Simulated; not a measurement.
# Mg8Ca4, PBE: a self-consistent calculation at fixed positions

Program: an electronic-structure code (development build), plane waves with its own PAW datasets. The cell is a slab in vacuum. It was generated, and needn't be a real material.

## Input

Lengths are in Å, energies in eV and positions fractional. Keys for the starting density, mixing and convergence are left out.

```yaml
crystal:
  lattice:
    - [6.282677, 0.0, 0.0]
    - [0.097531, 9.461853, 0.0]
    - [0.0, 0.0, 21.99911484]
  atoms:
    - { symbol: Mg, position: [0.330629, 0.96458, 0.54936248] }
    - { symbol: Mg, position: [0.404966, 0.461464, 0.55393122] }
    - { symbol: Mg, position: [0.136841, 0.203016, 0.51392426] }
    - { symbol: Mg, position: [0.121173, 0.683769, 0.60888893] }
    - { symbol: Mg, position: [0.840527, 0.267355, 0.38889372] }
    - { symbol: Mg, position: [0.624951, 0.665495, 0.61362082] }
    - { symbol: Mg, position: [0.608039, 0.199699, 0.50877085] }
    - { symbol: Mg, position: [0.387087, 0.728258, 0.46956811] }
    - { symbol: Ca, position: [0.403316, 0.063213, 0.38637918] }
    - { symbol: Ca, position: [0.843746, 0.525312, 0.46648347] }
    - { symbol: Ca, position: [0.356691, 0.426072, 0.40115951] }
    - { symbol: Ca, position: [0.892963, 0.919665, 0.4895073] }
kpoints:
  mp_grid: { grid: [3, 2, 1], shift: [0.5, 0.5, 0.0] }
magnetization:
  spin_polarized: false
scf:
  occupations: { method: fermi_dirac }
  lower_state_search: "off"
hamiltonian:
  pseudopotentials: { kind: paw }
  xc: pbe
efield:
  axis: 3
  dipole_correction: true
basis:
  ecutwfc: 420
```

## Result

- Free energy: -22652.3566 eV per cell, -1887.6964 eV per atom (its zero depends on the PAW datasets)
- Energy extrapolated to zero smearing: -22652.1360 eV per cell
- Valence electrons: 120
- k-points at the start of the run: 3
- Spin: not polarised

Electrons near each atom are the smooth valence density's integral over a sphere (radii in Å: Mg 1.40, Ca 1.40). The spheres may overlap, only waves up to 11 Å⁻¹ are summed, and the values aren't ionic charges.

| Atom | Electrons |
|---|---|
| Mg 1 | 8.92 |
| Mg 2 | 8.91 |
| Mg 3 | 8.91 |
| Mg 4 | 8.76 |
| Mg 5 | 8.84 |
| Mg 6 | 8.78 |
| Mg 7 | 8.91 |
| Mg 8 | 8.84 |
| Ca 9 | 8.34 |
| Ca 10 | 8.39 |
| Ca 11 | 8.40 |
| Ca 12 | 8.39 |

Long-wave Fourier components of the smooth valence density, as its integral over the cell times exp(-iG·r), in electrons:

| h k l | d, Å | Re | Im |
|---|---|---|---|
| 0 0 1 | 21.999 | -106 | -2.61 |
| 0 0 2 | 11.000 | 70.8 | 3.03 |
| 0 1 0 | 9.462 | -6.04 | -3.35 |
| 0 1 1 | 8.692 | -13.7 | -0.26 |
| 0 1 -1 | 8.692 | 21.6 | 7.31 |
| 0 0 3 | 7.333 | -31.0 | -0.70 |
| 0 1 2 | 7.173 | 26.3 | 0.34 |
| 0 1 -2 | 7.173 | -23.4 | -8.45 |
| 1 0 0 | 6.282 | -15.6 | -11.3 |
| 1 0 1 | 6.041 | 16.2 | 10.7 |
| 1 0 -1 | 6.041 | 10.4 | 9.76 |
| 0 1 3 | 5.796 | -25.4 | 4.11 |
| 0 1 -3 | 5.796 | 9.43 | 5.58 |
| 0 0 4 | 5.500 | 2.45 | -3.10 |

This state isn't known to be the ground state.
